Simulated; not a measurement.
# SmBi3, PBE: a self-consistent calculation at fixed positions

Program: an electronic-structure code (development build), plane waves with its own PAW datasets. The cell is a known structure type with other elements put in, then strained and with its atoms displaced. It was generated, and needn't be a real material.

## Input

Lengths are in Å, energies in eV and positions fractional. Keys for the starting density, mixing and convergence are left out.

```yaml
crystal:
  lattice:
    - [4.822378, -0.016387, -0.020639]
    - [-0.016387, 5.006936, 0.05867]
    - [-0.020639, 0.05867, 4.879196]
  atoms:
    - { symbol: Sm, position: [0.061835, 0.010188, 0.009434] }
    - { symbol: Bi, position: [0.018844, 0.574813, 0.53682] }
    - { symbol: Bi, position: [0.471184, 0.037864, 0.393313] }
    - { symbol: Bi, position: [0.527245, 0.508123, 0.069919] }
kpoints:
  mp_grid: { grid: [4, 4, 4], shift: [0.5, 0.0, 0.0] }
magnetization:
  spin_polarized: false
scf:
  occupations: { method: fermi_dirac }
  lower_state_search: "off"
hamiltonian:
  pseudopotentials: { kind: paw }
  xc: pbe
basis:
  ecutwfc: 420
```

## Result

- Free energy: -45429.8729 eV per cell, -11357.4682 eV per atom (its zero depends on the PAW datasets)
- Energy extrapolated to zero smearing: -45429.4708 eV per cell
- Valence electrons: 61
- k-points at the start of the run: 32
- Spin: not polarised

Electrons near each atom are the smooth valence density's integral over a sphere (radii in Å: Sm 1.40, Bi 1.40). The spheres may overlap, only waves up to 11 Å⁻¹ are summed, and the values aren't ionic charges.

| Atom | Electrons |
|---|---|
| Sm 1 | 13.83 |
| Bi 2 | 12.86 |
| Bi 3 | 13.04 |
| Bi 4 | 12.93 |

Long-wave Fourier components of the smooth valence density, as its integral over the cell times exp(-iG·r), in electrons:

| h k l | d, Å | Re | Im |
|---|---|---|---|
| 0 1 0 | 5.006 | 1.70 | 2.34 |
| 0 0 1 | 4.878 | 2.41 | -10.1 |
| 1 0 0 | 4.822 | 0.12 | -6.10 |
| 0 1 1 | 3.536 | 0.37 | -6.73 |
| 1 -1 0 | 3.484 | 1.46 | -11.2 |
| 1 1 0 | 3.462 | 1.02 | -0.76 |
| 0 1 -1 | 3.453 | 4.59 | 1.65 |
| 1 0 -1 | 3.444 | -0.43 | -10.8 |
| 1 0 1 | 3.415 | -1.22 | 10.6 |
| 1 -1 -1 | 2.866 | 28.7 | 2.39 |
| 1 1 1 | 2.837 | 24.0 | -9.74 |
| 1 1 -1 | 2.809 | 27.0 | -9.00 |
| 1 -1 1 | 2.805 | 24.3 | 0.37 |
| 0 2 0 | 2.503 | 22.7 | -9.51 |

This state isn't known to be the ground state.
